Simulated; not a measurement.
# Fe2Sb2, r2SCAN: a self-consistent calculation at fixed positions

Program: an electronic-structure code (development build), plane waves with its own PAW datasets. The cell is a known structure type with other elements put in, at an estimated volume. It was generated, and needn't be a real material.

## Input

Lengths are in Å, energies in eV and positions fractional. Keys for the starting density, mixing and convergence are left out.

```yaml
crystal:
  lattice:
    - [5.58622227, 2.79311113, 2.79311113]
    - [2.79311113, 5.58622227, 2.79311113]
    - [2.79311113, 2.79311113, 5.58622227]
  atoms:
    - { symbol: Fe, position: [0.0, 0.0, 0.0], spin: 5.0 }
    - { symbol: Fe, position: [0.5, 0.5, 0.5], spin: -5.0 }
    - { symbol: Sb, position: [0.25, 0.25, 0.25] }
    - { symbol: Sb, position: [0.75, 0.75, 0.75] }
kpoints:
  mp_grid: { grid: [5, 5, 5], shift: [0.5, 0.5, 0.5] }
magnetization:
  spin_polarized: true
scf:
  occupations: { method: fermi_dirac }
hamiltonian:
  pseudopotentials: { kind: paw }
  xc: r2scan
basis:
  ecutwfc: 500
```

## Result

- Free energy: -21968.2944 eV per cell, -5492.0736 eV per atom (its zero depends on the PAW datasets)
- Energy extrapolated to zero smearing: -21968.2367 eV per cell
- Valence electrons: 62
- k-points at the start of the run: 19
- Spin: collinear
- Total spin moment of the cell: about 0.0 μB

Electrons near each atom are the smooth valence density's integral over a sphere (radii in Å: Fe 1.40, Sb 1.40). The spheres may overlap, only waves up to 11 Å⁻¹ are summed, and the values aren't ionic charges. The spin moments are the program's own, from other spheres that don't overlap.

| Atom | Electrons | Spin moment, μB |
|---|---|---|
| Fe 1 | 15.15 | 3.29 |
| Fe 2 | 15.15 | -3.29 |
| Sb 3 | 13.17 | 0.00 |
| Sb 4 | 13.17 | 0.00 |

Long-wave Fourier components of the smooth valence density, as its integral over the cell times exp(-iG·r), in electrons:

| h k l | d, Å | Re | Im |
|---|---|---|---|
| 0 1 1 | 3.225 | 4.73 | 0.00 |
| 1 0 1 | 3.225 | 4.73 | 0.00 |
| 1 1 0 | 3.225 | 4.73 | 0.00 |
| 2 2 2 | 3.225 | 4.73 | 0.00 |
| 1 2 1 | 2.793 | 38.4 | 0.00 |
| 1 1 2 | 2.793 | 38.4 | 0.00 |
| 2 1 1 | 2.793 | 38.4 | 0.00 |
| 1 -1 0 | 1.975 | 28.1 | 0.00 |
| 0 1 -1 | 1.975 | 28.1 | 0.00 |
| 1 0 -1 | 1.975 | 28.1 | 0.00 |
| 2 3 3 | 1.975 | 28.1 | 0.00 |
| 3 3 2 | 1.975 | 28.1 | 0.00 |
| 3 2 3 | 1.975 | 28.1 | 0.00 |
| 0 2 0 | 1.684 | 4.75 | 0.00 |

This state isn't known to be the ground state.
